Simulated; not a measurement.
# Ca2Au, a composed functional: a self-consistent calculation at fixed positions

Program: an electronic-structure code (development build), plane waves with its own PAW datasets. The cell is a known structure type with other elements put in, at an estimated volume. It was generated, and needn't be a real material.

## Input

Lengths are in Å, energies in eV and positions fractional. Keys for the starting density, mixing and convergence are left out.

```yaml
crystal:
  lattice:
    - [0.0, 3.554041, 3.554041]
    - [3.554041, 0.0, 3.554041]
    - [3.554041, 3.554041, 0.0]
  atoms:
    - { symbol: Ca, position: [0.25, 0.25, 0.25] }
    - { symbol: Ca, position: [0.75, 0.75, 0.75] }
    - { symbol: Au, position: [0.0, 0.0, 0.0] }
kpoints:
  mp_grid: { grid: [5, 5, 5], shift: [0.0, 0.0, 0.0] }
magnetization:
  spin_polarized: false
scf:
  occupations: { method: gaussian, width: 0.1076 }
  lower_state_search: "off"
hamiltonian:
  pseudopotentials: { kind: paw }
  xc: { exchange: r2scan, correlation: pbe }
basis:
  ecutwfc: 500
```

## Result

- Free energy: -16806.3967 eV per cell, -5602.1322 eV per atom (its zero depends on the PAW datasets)
- Energy extrapolated to zero smearing: -16806.3930 eV per cell
- Valence electrons: 39
- k-points at the start of the run: 10
- Spin: not polarised

Electrons near each atom are the smooth valence density's integral over a sphere (radii in Å: Ca 1.40, Au 1.40). The spheres may overlap, only waves up to 11 Å⁻¹ are summed, and the values aren't ionic charges.

| Atom | Electrons |
|---|---|
| Ca 1 | 8.41 |
| Ca 2 | 8.41 |
| Au 3 | 17.91 |

Long-wave Fourier components of the smooth valence density, as its integral over the cell times exp(-iG·r), in electrons:

| h k l | d, Å | Re | Im |
|---|---|---|---|
| 0 0 1 | 4.104 | 14.6 | 0.00 |
| 0 1 0 | 4.104 | 14.6 | 0.00 |
| 1 0 0 | 4.104 | 14.6 | 0.00 |
| 1 1 1 | 4.104 | 14.6 | 0.00 |
| 0 1 1 | 3.554 | 0.83 | 0.00 |
| 1 0 1 | 3.554 | 0.83 | 0.00 |
| 1 1 0 | 3.554 | 0.83 | 0.00 |
| 0 1 -1 | 2.513 | 19.2 | 0.00 |
| 1 0 -1 | 2.513 | 19.2 | 0.00 |
| 1 1 2 | 2.513 | 19.2 | 0.00 |
| 1 2 1 | 2.513 | 19.2 | 0.00 |
| 1 -1 0 | 2.513 | 19.2 | 0.00 |
| 2 1 1 | 2.513 | 19.2 | 0.00 |
| 0 2 1 | 2.143 | 7.76 | 0.00 |

This state isn't known to be the ground state.
